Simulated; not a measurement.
# Au2Si2Ce, r2SCAN: a self-consistent calculation at fixed positions

Program: an electronic-structure code (development build), plane waves with its own PAW datasets. The cell is strained, with displaced atoms. It was generated, and needn't be a real material.

## Input

Lengths are in Å, energies in eV and positions fractional. Keys for the starting density, mixing and convergence are left out.

```yaml
crystal:
  lattice:
    - [0.074111, 4.586193, 0.034256]
    - [4.218802, 0.074111, 0.03669]
    - [2.103032, 2.289609, -5.118954]
  atoms:
    - { symbol: Au, position: [0.771209, 0.274083, 0.488415] }
    - { symbol: Au, position: [0.196403, 0.679554, 0.553838] }
    - { symbol: Si, position: [0.428837, 0.428295, 0.21183] }
    - { symbol: Si, position: [0.591961, 0.618588, 0.804968] }
    - { symbol: Ce, position: [0.940439, 0.024004, 0.987434] }
kpoints:
  mp_grid: { grid: [4, 5, 4], shift: [0.5, 0.0, 0.5] }
magnetization:
  spin_polarized: false
scf:
  occupations: { method: fermi_dirac, width: 0.065 }
  lower_state_search: standard
hamiltonian:
  pseudopotentials: { kind: paw }
  xc: r2scan
basis:
  ecutwfc: 500
```

## Result

- Free energy: -34196.7349 eV per cell, -6839.3470 eV per atom (its zero depends on the PAW datasets)
- Energy extrapolated to zero smearing: -34196.6953 eV per cell
- Valence electrons: 58
- k-points at the start of the run: 40
- Spin: not polarised

Electrons near each atom are the smooth valence density's integral over a sphere (radii in Å: Au 1.40, Si 1.40, Ce 1.40). The spheres may overlap, only waves up to 11 Å⁻¹ are summed, and the values aren't ionic charges.

| Atom | Electrons |
|---|---|
| Au 1 | 17.95 |
| Au 2 | 18.00 |
| Si 3 | 3.63 |
| Si 4 | 3.64 |
| Ce 5 | 9.29 |

Long-wave Fourier components of the smooth valence density, as the integral over the cell of the density times exp(-iG·r), in electrons:

| h k l | d, Å | Re | Im |
|---|---|---|---|
| 0 0 1 | 5.153 | -21.1 | 4.72 |
| 1 0 0 | 4.212 | 9.65 | 3.60 |
| 1 0 1 | 4.165 | 2.38 | 3.52 |
| 0 1 0 | 3.926 | -4.90 | -1.76 |
| 0 1 1 | 3.880 | 6.11 | 0.17 |
| 1 1 1 | 3.156 | -16.1 | -1.85 |
| 1 -1 0 | 3.053 | -17.6 | 3.58 |
| 1 0 -1 | 2.769 | -5.08 | -1.03 |
| 1 0 2 | 2.730 | 0.09 | 2.49 |
| 1 1 0 | 2.719 | 22.2 | 5.19 |
| 0 1 -1 | 2.686 | 13.6 | 1.95 |
| 1 1 2 | 2.665 | 24.3 | 0.90 |
| 0 1 2 | 2.642 | 6.27 | -0.33 |
| 1 -1 1 | 2.629 | 22.7 | -1.54 |

This state isn't known to be the ground state. Spin polarisation was switched off, and a magnetic state may lie much lower.
